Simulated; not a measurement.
# Cs2Co2Cl6, r2SCAN: a self-consistent calculation at fixed positions

Program: an electronic-structure code (development build), plane waves with its own PAW datasets. The cell is strained, with displaced atoms. It was generated, and needn't be a real material.

## Input

Lengths are in Å, energies in eV and positions fractional. Keys for the starting density, mixing and convergence are left out.

```yaml
crystal:
  lattice:
    - [7.011831, 0.007749, 0.035298]
    - [-3.499205, 6.194228, -0.034574]
    - [0.029562, -0.016367, 6.01061]
  atoms:
    - { symbol: Cs, position: [0.349314, 0.677067, 0.750454] }
    - { symbol: Cs, position: [0.665742, 0.333659, 0.256219] }
    - { symbol: Co, position: [0.995053, 0.006376, 0.999784] }
    - { symbol: Co, position: [0.006748, 0.002759, 0.51386] }
    - { symbol: Cl, position: [0.164562, 0.849462, 0.246709] }
    - { symbol: Cl, position: [0.313085, 0.16715, 0.750904] }
    - { symbol: Cl, position: [0.155585, 0.306474, 0.261231] }
    - { symbol: Cl, position: [0.856865, 0.162681, 0.740502] }
    - { symbol: Cl, position: [0.690488, 0.849318, 0.233815] }
    - { symbol: Cl, position: [0.857666, 0.690738, 0.758394] }
kpoints:
  mp_grid: { grid: [3, 3, 3], shift: [0.0, 0.0, 0.0] }
magnetization:
  spin_polarized: false
scf:
  occupations: { method: fermi_dirac, width: 0.0552 }
  lower_state_search: "off"
hamiltonian:
  pseudopotentials: { kind: paw }
  xc: r2scan
basis:
  ecutwfc: 500
```

## Result

- Free energy: -28148.9933 eV per cell, -2814.8993 eV per atom (its zero depends on the PAW datasets)
- Energy extrapolated to zero smearing: -28148.9222 eV per cell
- Valence electrons: 94
- k-points at the start of the run: 14
- Spin: not polarised

Electrons near each atom are the smooth valence density's integral over a sphere (radii in Å: Cs 1.40, Co 1.39, Cl 1.28). The spheres may overlap, only waves up to 11 Å⁻¹ are summed, and the values aren't ionic charges.

| Atom | Electrons |
|---|---|
| Cs 1 | 6.69 |
| Cs 2 | 6.70 |
| Co 3 | 16.39 |
| Co 4 | 16.38 |
| Cl 5 | 6.23 |
| Cl 6 | 6.25 |
| Cl 7 | 6.25 |
| Cl 8 | 6.27 |
| Cl 9 | 6.25 |
| Cl 10 | 6.24 |

Long-wave Fourier components of the smooth valence density, as its integral over the cell times exp(-iG·r), in electrons:

| h k l | d, Å | Re | Im |
|---|---|---|---|
| 0 1 0 | 6.198 | 33.7 | -1.28 |
| 1 0 0 | 6.109 | 33.2 | -0.56 |
| 1 -1 0 | 6.097 | 33.5 | 0.87 |
| 0 0 1 | 6.010 | 0.12 | 1.36 |
| 0 1 -1 | 4.327 | 1.87 | 0.46 |
| 1 -1 1 | 4.305 | -1.11 | 2.69 |
| 0 1 1 | 4.303 | -1.08 | 1.92 |
| 1 0 1 | 4.297 | 1.24 | 3.15 |
| 1 0 -1 | 4.272 | -1.66 | -0.13 |
| 1 -1 -1 | 4.256 | 1.87 | -0.53 |
| 1 1 0 | 3.563 | 26.5 | -1.66 |
| 1 -2 0 | 3.556 | 26.4 | 2.78 |
| 2 -1 0 | 3.506 | 26.3 | -0.21 |
| 0 2 0 | 3.099 | 10.5 | -0.82 |

This state isn't known to be the ground state.
